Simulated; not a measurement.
# Se4Al2Li2, r2SCAN: a self-consistent calculation at fixed positions

Program: an electronic-structure code (development build), plane waves with its own PAW datasets. The cell is a known structure type with other elements put in, at an estimated volume. It was generated, and needn't be a real material.

## Input

Lengths are in Å, energies in eV and positions fractional. Keys for the starting density, mixing and convergence are left out.

```yaml
crystal:
  lattice:
    - [0.0, 6.028091, 0.0]
    - [6.028091, 0.0, 0.0]
    - [3.014045, 3.014045, -5.547396]
  atoms:
    - { symbol: Se, position: [0.375, 0.35577, 0.75] }
    - { symbol: Se, position: [0.64423, 0.125, 0.25] }
    - { symbol: Se, position: [0.875, 0.89423, 0.75] }
    - { symbol: Se, position: [0.10577, 0.625, 0.25] }
    - { symbol: Al, position: [0.0, 0.0, 0.0] }
    - { symbol: Al, position: [0.75, 0.25, 0.5] }
    - { symbol: Li, position: [0.5, 0.5, 0.0] }
    - { symbol: Li, position: [0.25, 0.75, 0.5] }
kpoints:
  mp_grid: { grid: [4, 4, 3], shift: [0.5, 0.5, 0.5] }
magnetization:
  spin_polarized: false
scf:
  occupations: { method: cold, width: 0.1414 }
  lower_state_search: "off"
hamiltonian:
  pseudopotentials: { kind: paw }
  xc: r2scan
basis:
  ecutwfc: 500
```

## Result

- Free energy: -23413.4709 eV per cell, -2926.6839 eV per atom (its zero depends on the PAW datasets)
- Energy extrapolated to zero smearing: -23413.4709 eV per cell
- Valence electrons: 76
- k-points at the start of the run: 16
- Spin: not polarised

Electrons near each atom are the smooth valence density's integral over a sphere (radii in Å: Se 1.40, Al 1.40, Li 1.40). The spheres may overlap, only waves up to 11 Å⁻¹ are summed, and the values aren't ionic charges.

| Atom | Electrons |
|---|---|
| Se 1 | 15.12 |
| Se 2 | 15.12 |
| Se 3 | 15.12 |
| Se 4 | 15.12 |
| Al 5 | 2.02 |
| Al 6 | 2.02 |
| Li 7 | 2.66 |
| Li 8 | 2.66 |

Long-wave Fourier components of the smooth valence density, as the integral over the cell of the density times exp(-iG·r), in electrons:

| h k l | d, Å | Re | Im |
|---|---|---|---|
| 0 1 0 | 5.297 | 1.62 | -1.62 |
| 0 1 1 | 5.297 | 1.62 | 1.62 |
| 1 0 0 | 5.297 | 1.62 | 1.62 |
| 1 0 1 | 5.297 | 1.62 | -1.62 |
| 1 1 0 | 3.380 | 5.13 | 46.7 |
| 1 1 2 | 3.380 | 5.13 | -46.7 |
| 1 -1 1 | 3.380 | 5.13 | 46.7 |
| 1 -1 -1 | 3.380 | 5.13 | -46.7 |
| 0 1 -1 | 3.152 | -3.40 | -3.40 |
| 1 0 -1 | 3.152 | -3.40 | 3.40 |
| 1 0 2 | 3.152 | -3.40 | -3.40 |
| 0 1 2 | 3.152 | -3.40 | 3.40 |
| 0 2 1 | 3.014 | -38.6 | 0.00 |
| 2 0 1 | 3.014 | -38.6 | 0.00 |

This state isn't known to be the ground state.
